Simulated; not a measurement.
# Tm2Te2, PBE: a self-consistent calculation at fixed positions

Program: an electronic-structure code (development build), plane waves with its own PAW datasets. The cell is a known structure type with other elements put in, at an estimated volume. It was generated, and needn't be a real material.

## Input

Lengths are in Å, energies in eV and positions fractional. Keys for the starting density, mixing and convergence are left out.

```yaml
crystal:
  lattice:
    - [0.0, 3.10209616, 3.10209616]
    - [6.20419232, 0.0, 6.20419232]
    - [3.10209616, 3.10209616, 0.0]
  atoms:
    - { symbol: Tm, position: [0.0, 0.0, 0.0] }
    - { symbol: Tm, position: [0.0, 0.5, 0.0] }
    - { symbol: Te, position: [0.5, 0.25, 0.5] }
    - { symbol: Te, position: [0.5, 0.75, 0.5] }
kpoints:
  mp_grid: { grid: [5, 3, 5], shift: [0.0, 0.5, 0.0] }
magnetization:
  spin_polarized: true
scf:
  occupations: { method: fermi_dirac }
hamiltonian:
  pseudopotentials: { kind: paw }
  xc: pbe
basis:
  ecutwfc: 420
```

## Result

- Free energy: -39789.3901 eV per cell, -9947.3475 eV per atom (its zero depends on the PAW datasets)
- Energy extrapolated to zero smearing: -39789.1732 eV per cell
- Valence electrons: 78
- k-points at the start of the run: 24
- Spin: collinear
- Total spin moment of the cell: about 2.2 μB

Electrons near each atom are the smooth valence density's integral over a sphere (radii in Å: Tm 1.40, Te 1.40). The spheres may overlap, only waves up to 11 Å⁻¹ are summed, and the values aren't ionic charges. The spin moments are the program's own, from other spheres that don't overlap.

| Atom | Electrons | Spin moment, μB |
|---|---|---|
| Tm 1 | 20.89 | 1.17 |
| Tm 2 | 20.89 | 1.17 |
| Te 3 | 14.31 | 0.00 |
| Te 4 | 14.31 | 0.00 |

Long-wave Fourier components of the smooth valence density, as its integral over the cell times exp(-iG·r), in electrons:

| h k l | d, Å | Re | Im |
|---|---|---|---|
| 0 0 1 | 3.582 | 12.8 | 0.00 |
| 0 2 0 | 3.582 | 12.8 | 0.00 |
| 1 0 0 | 3.582 | 12.8 | 0.00 |
| 1 2 1 | 3.582 | 12.8 | 0.00 |
| 0 2 1 | 3.102 | 51.5 | 0.00 |
| 1 0 1 | 3.102 | 51.6 | 0.00 |
| 1 2 0 | 3.102 | 51.5 | 0.00 |
| 0 2 -1 | 2.193 | 38.9 | 0.00 |
| 1 0 -1 | 2.193 | 38.9 | 0.00 |
| 1 2 2 | 2.193 | 38.9 | 0.00 |
| 1 4 1 | 2.193 | 38.9 | 0.00 |
| 1 -2 0 | 2.193 | 38.9 | 0.00 |
| 2 2 1 | 2.193 | 38.9 | 0.00 |
| 1 2 -1 | 1.871 | 11.1 | 0.00 |

This state isn't known to be the ground state. An open f shell has many self-consistent states, and a run often ends in a higher one.
